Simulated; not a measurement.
# Zn2Sc2, revPBE: a self-consistent calculation at fixed positions

Program: an electronic-structure code (development build), plane waves with its own PAW datasets. The cell is strained, with displaced atoms. It was generated, and needn't be a real material.

## Input

Lengths are in Å, energies in eV and positions fractional. Keys for the starting density, mixing and convergence are left out.

```yaml
crystal:
  lattice:
    - [6.601037, 0.000595, -0.01145]
    - [0.000297, 3.299854, -0.009483]
    - [-0.005725, -0.009483, 3.303695]
  atoms:
    - { symbol: Zn, position: [0.251589, 0.479815, 0.509904] }
    - { symbol: Zn, position: [0.745066, 0.487003, 0.491318] }
    - { symbol: Sc, position: [0.00089, 0.969137, 0.02784] }
    - { symbol: Sc, position: [0.497385, 0.985874, 5.4e-05] }
kpoints:
  mp_grid: { grid: [3, 6, 5], shift: [0.0, 0.0, 0.5] }
magnetization:
  spin_polarized: false
scf:
  occupations: { method: fermi_dirac, width: 0.1287 }
  lower_state_search: "off"
hamiltonian:
  pseudopotentials: { kind: paw }
  xc: revpbe
basis:
  ecutwfc: 420
```

## Result

- Free energy: -10925.0841 eV per cell, -2731.2710 eV per atom (its zero depends on the PAW datasets)
- Energy extrapolated to zero smearing: -10924.9988 eV per cell
- Valence electrons: 46
- k-points at the start of the run: 46
- Spin: not polarised

Electrons near each atom are the smooth valence density's integral over a sphere (radii in Å: Zn 1.40, Sc 1.40). The spheres may overlap, only waves up to 11 Å⁻¹ are summed, and the values aren't ionic charges.

| Atom | Electrons |
|---|---|
| Zn 1 | 11.40 |
| Zn 2 | 11.38 |
| Sc 3 | 9.49 |
| Sc 4 | 9.50 |

Long-wave Fourier components of the smooth valence density, as its integral over the cell times exp(-iG·r), in electrons:

| h k l | d, Å | Re | Im |
|---|---|---|---|
| 1 0 0 | 6.601 | -0.45 | -0.21 |
| 0 0 1 | 3.304 | -4.27 | -1.13 |
| 2 0 0 | 3.300 | -4.20 | -0.23 |
| 0 1 0 | 3.300 | -4.27 | 0.07 |
| 1 0 -1 | 2.958 | -0.73 | 0.94 |
| 1 1 0 | 2.952 | -0.12 | 0.51 |
| 1 -1 0 | 2.951 | 0.61 | -0.85 |
| 1 0 1 | 2.950 | 1.22 | -1.21 |
| 0 1 -1 | 2.341 | 23.7 | 3.75 |
| 2 0 -1 | 2.339 | 24.1 | 1.32 |
| 2 1 0 | 2.334 | 23.9 | 3.27 |
| 2 -1 0 | 2.333 | 23.9 | -2.46 |
| 2 0 1 | 2.331 | 23.9 | -0.50 |
| 0 1 1 | 2.328 | 23.9 | 1.96 |

This state isn't known to be the ground state.
